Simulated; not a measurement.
# Ge2TmNi2, a composed functional: a self-consistent calculation at fixed positions

Program: an electronic-structure code (development build), plane waves with its own PAW datasets. The cell is a known structure type with other elements put in, at an estimated volume. It was generated, and needn't be a real material.

## Input

Lengths are in Å, energies in eV and positions fractional. Keys for the starting density, mixing and convergence are left out.

```yaml
crystal:
  lattice:
    - [0.0, 3.945157, 0.0]
    - [3.945157, 0.0, 0.0]
    - [1.972579, 1.972579, -5.229158]
  atoms:
    - { symbol: Ge, position: [0.375, 0.375, 0.25] }
    - { symbol: Ge, position: [0.625, 0.625, 0.75] }
    - { symbol: Tm, position: [0.0, 0.0, 0.0] }
    - { symbol: Ni, position: [0.75, 0.25, 0.5] }
    - { symbol: Ni, position: [0.25, 0.75, 0.5] }
kpoints:
  mp_grid: { grid: [5, 5, 4], shift: [0.0, 0.0, 0.5] }
magnetization:
  spin_polarized: false
scf:
  occupations: { method: fermi_dirac, width: 0.0463 }
hamiltonian:
  pseudopotentials: { kind: paw }
  xc: { exchange: r2scan, correlation: pbe }
basis:
  ecutwfc: 500
```

## Result

- Free energy: -33216.7126 eV per cell, -6643.3425 eV per atom (its zero depends on the PAW datasets)
- Energy extrapolated to zero smearing: -33216.6531 eV per cell
- Valence electrons: 87
- k-points at the start of the run: 50 (the crystal's symmetry wasn't imposed)
- Spin: not polarised

Electrons near each atom are the smooth valence density's integral over a sphere (radii in Å: Ge 1.40, Tm 1.40, Ni 1.38). The spheres may overlap, only waves up to 11 Å⁻¹ are summed, and the values aren't ionic charges.

| Atom | Electrons |
|---|---|
| Ge 1 | 13.31 |
| Ge 2 | 13.31 |
| Tm 3 | 20.79 |
| Ni 4 | 17.79 |
| Ni 5 | 17.79 |

Long-wave Fourier components of the smooth valence density, as its integral over the cell times exp(-iG·r), in electrons:

| h k l | d, Å | Re | Im |
|---|---|---|---|
| 0 0 1 | 5.229 | -12.8 | 0.00 |
| 0 1 1 | 3.691 | 2.27 | 0.00 |
| 1 0 1 | 3.691 | 2.26 | 0.00 |
| 0 1 0 | 3.691 | 2.27 | 0.00 |
| 1 0 0 | 3.691 | 2.26 | 0.00 |
| 1 -1 0 | 2.790 | 7.27 | 0.00 |
| 1 1 1 | 2.790 | 7.27 | 0.00 |
| 0 0 2 | 2.615 | 21.9 | 0.00 |
| 0 1 2 | 2.612 | 27.0 | 0.00 |
| 1 0 2 | 2.612 | 27.0 | 0.00 |
| 0 1 -1 | 2.612 | 27.0 | 0.00 |
| 1 0 -1 | 2.612 | 27.0 | 0.00 |
| 1 1 2 | 2.461 | 38.3 | 0.00 |
| 1 -1 1 | 2.461 | 38.3 | 0.00 |

This state isn't known to be the ground state.
